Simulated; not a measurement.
# Os3Tl3Y3, PBE with spin-orbit coupling: a self-consistent calculation at fixed positions

Program: an electronic-structure code (development build), plane waves with its own PAW datasets. The cell is a known structure type with other elements put in, at an estimated volume. It was generated, and needn't be a real material.

## Input

Lengths are in Å, energies in eV and positions fractional. Keys for the starting density, mixing and convergence are left out.

```yaml
crystal:
  lattice:
    - [7.658118, 0.0, 0.0]
    - [-3.829059, 6.632128, 0.0]
    - [0.0, 0.0, 3.700101]
  atoms:
    - { symbol: Os, position: [0.0, 0.0, 0.5] }
    - { symbol: Os, position: [0.3333, 0.6667, 0.0] }
    - { symbol: Os, position: [0.6667, 0.3333, 0.0] }
    - { symbol: Tl, position: [0.245, 0.0, 0.0] }
    - { symbol: Tl, position: [0.755, 0.755, 0.0] }
    - { symbol: Tl, position: [0.0, 0.245, 0.0] }
    - { symbol: "Y", position: [0.585, 0.0, 0.5] }
    - { symbol: "Y", position: [0.415, 0.415, 0.5] }
    - { symbol: "Y", position: [0.0, 0.585, 0.5] }
kpoints:
  mp_grid: { grid: [3, 3, 5], shift: [0.0, 0.0, 0.0] }
magnetization:
  noncollinear: true
  spin_orbit: true
scf:
  occupations: { method: fermi_dirac }
hamiltonian:
  pseudopotentials: { kind: paw_fr }
  xc: pbe
basis:
  ecutwfc: 420
```

## Result

- Free energy: -80228.1500 eV per cell, -8914.2389 eV per atom (its zero depends on the PAW datasets)
- Energy extrapolated to zero smearing: -80228.0382 eV per cell
- Valence electrons: 120
- k-points at the start of the run: 12
- Spin: spinor wavefunctions, with every site's spin moment under 0.01 μB

Electrons near each atom are the smooth valence density's integral over a sphere (radii in Å: Os 1.40, Tl 1.40, Y 1.40). The spheres may overlap, only waves up to 11 Å⁻¹ are summed, and the values aren't ionic charges.

| Atom | Electrons |
|---|---|
| Os 1 | 15.10 |
| Os 2 | 14.78 |
| Os 3 | 14.78 |
| Tl 4 | 11.62 |
| Tl 5 | 11.62 |
| Tl 6 | 11.62 |
| Y 7 | 8.99 |
| Y 8 | 8.98 |
| Y 9 | 8.99 |

Long-wave Fourier components of the smooth valence density, as its integral over the cell times exp(-iG·r), in electrons:

| h k l | d, Å | Re | Im |
|---|---|---|---|
| 0 1 0 | 6.632 | 5.27 | 0.00 |
| 1 0 0 | 6.632 | 5.27 | 0.00 |
| 1 -1 0 | 6.632 | 5.26 | 0.00 |
| 1 1 0 | 3.829 | 17.4 | -4.00 |
| 1 -2 0 | 3.829 | 17.4 | -4.00 |
| 2 -1 0 | 3.829 | 17.4 | 4.00 |
| 0 0 1 | 3.700 | 16.6 | 0.00 |
| 0 2 0 | 3.316 | 3.89 | 0.00 |
| 2 0 0 | 3.316 | 3.89 | 0.00 |
| 2 -2 0 | 3.316 | 3.91 | 0.00 |
| 0 1 1 | 3.231 | -7.63 | 0.00 |
| 0 1 -1 | 3.231 | -7.63 | 0.00 |
| 1 0 1 | 3.231 | -7.63 | 0.00 |
| 1 0 -1 | 3.231 | -7.63 | 0.00 |

This state isn't known to be the ground state.
